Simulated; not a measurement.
# AsCd, a composed functional: a self-consistent calculation at fixed positions

Program: an electronic-structure code (development build), plane waves with its own PAW datasets. The cell is a known structure type with other elements put in, then strained and with its atoms displaced. It was generated, and needn't be a real material.

## Input

Lengths are in Å, energies in eV and positions fractional. Keys for the starting density, mixing and convergence are left out.

```yaml
crystal:
  lattice:
    - [-0.053435, 2.640948, 2.842172]
    - [2.70522, -0.024132, 2.812869]
    - [2.726602, 2.633026, -0.045513]
  atoms:
    - { symbol: As, position: [0.564065, 0.457476, 0.471924] }
    - { symbol: Cd, position: [0.047414, 0.976812, 0.992805] }
kpoints:
  mp_grid: { grid: [6, 6, 6], shift: [0.5, 0.0, 0.0] }
magnetization:
  spin_polarized: false
scf:
  occupations: { method: fermi_dirac }
  lower_state_search: "off"
hamiltonian:
  pseudopotentials: { kind: paw }
  xc: { exchange: r2scan, correlation: pbesol }
basis:
  ecutwfc: 500
```

## Result

- Free energy: -13146.9596 eV per cell, -6573.4798 eV per atom (its zero depends on the PAW datasets)
- Energy extrapolated to zero smearing: -13146.9438 eV per cell
- Valence electrons: 35
- k-points at the start of the run: 108
- Spin: not polarised

Electrons near each atom are the smooth valence density's integral over a sphere (radii in Å: As 1.40, Cd 1.40). The spheres may overlap, only waves up to 11 Å⁻¹ are summed, and the values aren't ionic charges.

| Atom | Electrons |
|---|---|
| As 1 | 14.11 |
| Cd 2 | 18.79 |

Long-wave Fourier components of the smooth valence density, as its integral over the cell times exp(-iG·r), in electrons:

| h k l | d, Å | Re | Im |
|---|---|---|---|
| 1 0 0 | 3.202 | 3.71 | 0.02 |
| 0 0 1 | 3.188 | 3.66 | -1.21 |
| 0 1 0 | 3.160 | 3.71 | -0.74 |
| 1 1 1 | 3.122 | 3.39 | -1.90 |
| 1 1 0 | 2.849 | 22.4 | -3.28 |
| 0 1 1 | 2.742 | 20.9 | 6.42 |
| 1 0 1 | 2.649 | 20.8 | -5.13 |
| 1 0 -1 | 2.003 | 14.7 | -7.02 |
| 1 2 1 | 1.950 | 15.6 | 2.45 |
| 0 1 -1 | 1.946 | 15.8 | 1.52 |
| 2 1 1 | 1.934 | 14.6 | -5.93 |
| 1 -1 0 | 1.917 | 13.3 | -7.98 |
| 1 1 2 | 1.894 | 15.2 | 0.91 |
| 1 1 -1 | 1.714 | 1.62 | 0.39 |

This state isn't known to be the ground state.
